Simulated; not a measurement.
# Pt4Dy2, PBE: a self-consistent calculation at fixed positions

Program: an electronic-structure code (development build), plane waves with its own PAW datasets. The cell is strained, with displaced atoms. It was generated, and needn't be a real material.

## Input

Lengths are in Å, energies in eV and positions fractional. Keys for the starting density, mixing and convergence are left out.

```yaml
crystal:
  lattice:
    - [0.089778, 3.691241, 3.802037]
    - [3.977838, -0.021609, 3.913424]
    - [3.950125, 3.774915, 0.006104]
  atoms:
    - { symbol: Pt, position: [0.609551, 0.599946, 0.635165] }
    - { symbol: Pt, position: [0.129807, 0.635055, 0.622867] }
    - { symbol: Pt, position: [0.599935, 0.625668, 0.111844] }
    - { symbol: Pt, position: [0.609082, 0.132452, 0.625525] }
    - { symbol: Dy, position: [0.020369, 0.978366, 0.983218], spin: 5.0 }
    - { symbol: Dy, position: [0.252568, 0.243947, 0.271194], spin: 5.0 }
kpoints:
  mp_grid: { grid: [4, 4, 4], shift: [0.5, 0.5, 0.0] }
magnetization:
  spin_polarized: true
scf:
  occupations: { method: fermi_dirac }
hamiltonian:
  pseudopotentials: { kind: paw }
  xc: pbe
basis:
  ecutwfc: 420
```

## Result

- Free energy: -71308.7618 eV per cell, -11884.7936 eV per atom (its zero depends on the PAW datasets)
- Energy extrapolated to zero smearing: -71308.5722 eV per cell
- Valence electrons: 112
- k-points at the start of the run: 32
- Spin: collinear
- Total spin moment of the cell: about 9.4 μB

Electrons near each atom are the smooth valence density's integral over a sphere (radii in Å: Pt 1.40, Dy 1.40). The spheres may overlap, only waves up to 11 Å⁻¹ are summed, and the values aren't ionic charges. The spin moments are the program's own, from other spheres that don't overlap.

| Atom | Electrons | Spin moment, μB |
|---|---|---|
| Pt 1 | 17.17 | 0.02 |
| Pt 2 | 17.18 | 0.02 |
| Pt 3 | 17.10 | 0.02 |
| Pt 4 | 17.11 | 0.01 |
| Dy 5 | 17.87 | 4.64 |
| Dy 6 | 17.86 | 4.64 |

Long-wave Fourier components of the smooth valence density, as its integral over the cell times exp(-iG·r), in electrons:

| h k l | d, Å | Re | Im |
|---|---|---|---|
| 0 1 0 | 4.491 | -5.15 | 5.03 |
| 1 1 1 | 4.455 | -2.41 | -2.70 |
| 0 0 1 | 4.452 | -5.18 | 7.54 |
| 1 0 0 | 4.321 | -8.24 | -1.72 |
| 0 1 1 | 3.917 | -0.17 | 4.99 |
| 1 1 0 | 3.852 | 5.86 | 0.29 |
| 1 0 1 | 3.742 | -1.05 | 1.52 |
| 1 2 1 | 2.790 | 23.6 | -0.55 |
| 1 1 2 | 2.729 | 23.2 | -4.85 |
| 0 1 -1 | 2.723 | 22.8 | 5.03 |
| 1 0 -1 | 2.706 | 22.6 | 0.91 |
| 1 -1 0 | 2.683 | 22.5 | -4.42 |
| 2 1 1 | 2.647 | 22.2 | 1.81 |
| 1 2 2 | 2.373 | 23.1 | -13.6 |

This state isn't known to be the ground state. An open f shell has many self-consistent states, and a run often ends in a higher one.
